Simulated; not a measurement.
# Se3SCu2Al2, revPBE: a self-consistent calculation at fixed positions

Program: an electronic-structure code (development build), plane waves with its own PAW datasets. The cell is a crystal's, with a point defect. It was generated, and needn't be a real material.

## Input

Lengths are in Å, energies in eV and positions fractional. Keys for the starting density, mixing and convergence are left out.

```yaml
crystal:
  lattice:
    - [0.167371, 5.575801, 0.001848]
    - [5.546669, 0.167371, -0.021599]
    - [2.878019, 2.869789, -5.45157]
  atoms:
    - { symbol: Se, position: [0.359127, 0.390453, 0.751927] }
    - { symbol: Se, position: [0.625569, 0.143826, 0.249611] }
    - { symbol: S, position: [0.870207, 0.843732, 0.767149] }
    - { symbol: Se, position: [0.148529, 0.638612, 0.241095] }
    - { symbol: Cu, position: [0.987281, 0.020586, 0.004824] }
    - { symbol: Cu, position: [0.805663, 0.257692, 0.47543] }
    - { symbol: Al, position: [0.50655, 0.497575, 0.993371] }
    - { symbol: Al, position: [0.25841, 0.758345, 0.494047] }
kpoints:
  mp_grid: { grid: [4, 4, 4], shift: [0.5, 0.5, 0.5] }
magnetization:
  spin_polarized: false
scf:
  occupations: { method: fermi_dirac }
  lower_state_search: "off"
hamiltonian:
  pseudopotentials: { kind: paw }
  xc: revpbe
total_charge: 2
basis:
  ecutwfc: 420
```

## Result

- Free energy: -31680.8986 eV per cell, -3960.1123 eV per atom (its zero depends on the PAW datasets)
- Energy extrapolated to zero smearing: -31680.7941 eV per cell
- Valence electrons: 96
- k-points at the start of the run: 32
- Spin: not polarised

Electrons near each atom are the smooth valence density's integral over a sphere (radii in Å: Se 1.40, S 1.32, Cu 1.40, Al 1.40). The spheres may overlap, only waves up to 11 Å⁻¹ are summed, and the values aren't ionic charges.

| Atom | Electrons |
|---|---|
| Se 1 | 15.08 |
| Se 2 | 15.17 |
| S 3 | 5.29 |
| Se 4 | 15.11 |
| Cu 5 | 18.41 |
| Cu 6 | 18.27 |
| Al 7 | 2.28 |
| Al 8 | 2.20 |

Long-wave Fourier components of the smooth valence density, as its integral over the cell times exp(-iG·r), in electrons:

| h k l | d, Å | Re | Im |
|---|---|---|---|
| 0 0 1 | 5.442 | 1.70 | -12.5 |
| 1 0 0 | 4.959 | 14.0 | 7.23 |
| 1 0 1 | 4.955 | 18.9 | -18.7 |
| 0 1 1 | 4.952 | 17.8 | 5.67 |
| 0 1 0 | 4.921 | 6.11 | -22.9 |
| 1 1 1 | 4.051 | 9.06 | -1.42 |
| 1 -1 0 | 3.814 | -8.62 | 9.15 |
| 1 1 2 | 3.257 | 28.1 | -40.2 |
| 1 1 0 | 3.242 | 33.2 | 30.1 |
| 1 -1 -1 | 3.132 | 30.7 | -39.0 |
| 1 -1 1 | 3.114 | 27.5 | 36.3 |
| 0 1 2 | 3.046 | 25.5 | -10.5 |
| 1 0 -1 | 3.041 | 1.89 | -7.13 |
| 1 0 2 | 3.038 | 20.0 | 21.5 |

This state isn't known to be the ground state.
